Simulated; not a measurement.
# PbTiIO2, PBE: a self-consistent calculation at fixed positions

Program: an electronic-structure code (development build), plane waves with its own PAW datasets. The cell is a crystal's, with a point defect. It was generated, and needn't be a real material.

## Input

Lengths are in Å, energies in eV and positions fractional. Keys for the starting density, mixing and convergence are left out.

```yaml
crystal:
  lattice:
    - [4.808098, 0.001941, 0.064473]
    - [0.001941, 4.588605, -0.010611]
    - [0.064473, -0.010611, 4.604129]
  atoms:
    - { symbol: Pb, position: [0.99207, 0.006544, 0.97234] }
    - { symbol: Ti, position: [0.503083, 0.493816, 0.51456] }
    - { symbol: I, position: [0.996385, 0.501946, 0.453792] }
    - { symbol: O, position: [0.489886, 0.996498, 0.55621] }
    - { symbol: O, position: [0.525718, 0.491908, 0.008375] }
kpoints:
  mp_grid: { grid: [4, 4, 4], shift: [0.0, 0.0, 0.5] }
magnetization:
  spin_polarized: false
scf:
  occupations: { method: fermi_dirac }
  lower_state_search: "off"
hamiltonian:
  pseudopotentials: { kind: paw }
  xc: pbe
basis:
  ecutwfc: 420
```

## Result

- Free energy: -23052.1737 eV per cell, -4610.4347 eV per atom (its zero depends on the PAW datasets)
- Energy extrapolated to zero smearing: -23052.1181 eV per cell
- Valence electrons: 55
- k-points at the start of the run: 32
- Spin: not polarised

Electrons near each atom are the smooth valence density's integral over a sphere (radii in Å: Pb 1.40, Ti 1.40, I 1.40, O 0.95). The spheres may overlap, only waves up to 11 Å⁻¹ are summed, and the values aren't ionic charges.

| Atom | Electrons |
|---|---|
| Pb 1 | 11.73 |
| Ti 2 | 10.96 |
| I 3 | 15.38 |
| O 4 | 5.45 |
| O 5 | 5.45 |

Long-wave Fourier components of the smooth valence density, as its integral over the cell times exp(-iG·r), in electrons:

| h k l | d, Å | Re | Im |
|---|---|---|---|
| 1 0 0 | 4.807 | 3.53 | 1.55 |
| 0 0 1 | 4.603 | -11.5 | 0.42 |
| 0 1 0 | 4.589 | -12.3 | -0.78 |
| 1 0 1 | 3.371 | 5.16 | -2.80 |
| 1 1 0 | 3.321 | 4.88 | -0.84 |
| 1 -1 0 | 3.317 | 4.75 | -1.31 |
| 1 0 -1 | 3.280 | 4.78 | 4.86 |
| 0 1 -1 | 3.257 | 16.6 | -6.15 |
| 0 1 1 | 3.242 | 16.7 | 5.15 |
| 1 -1 1 | 2.720 | 16.6 | 3.34 |
| 1 1 1 | 2.713 | 16.8 | 2.66 |
| 1 1 -1 | 2.673 | 16.5 | -2.80 |
| 1 -1 -1 | 2.663 | 16.5 | -2.11 |
| 2 0 0 | 2.403 | 26.8 | 0.00 |

This state isn't known to be the ground state.
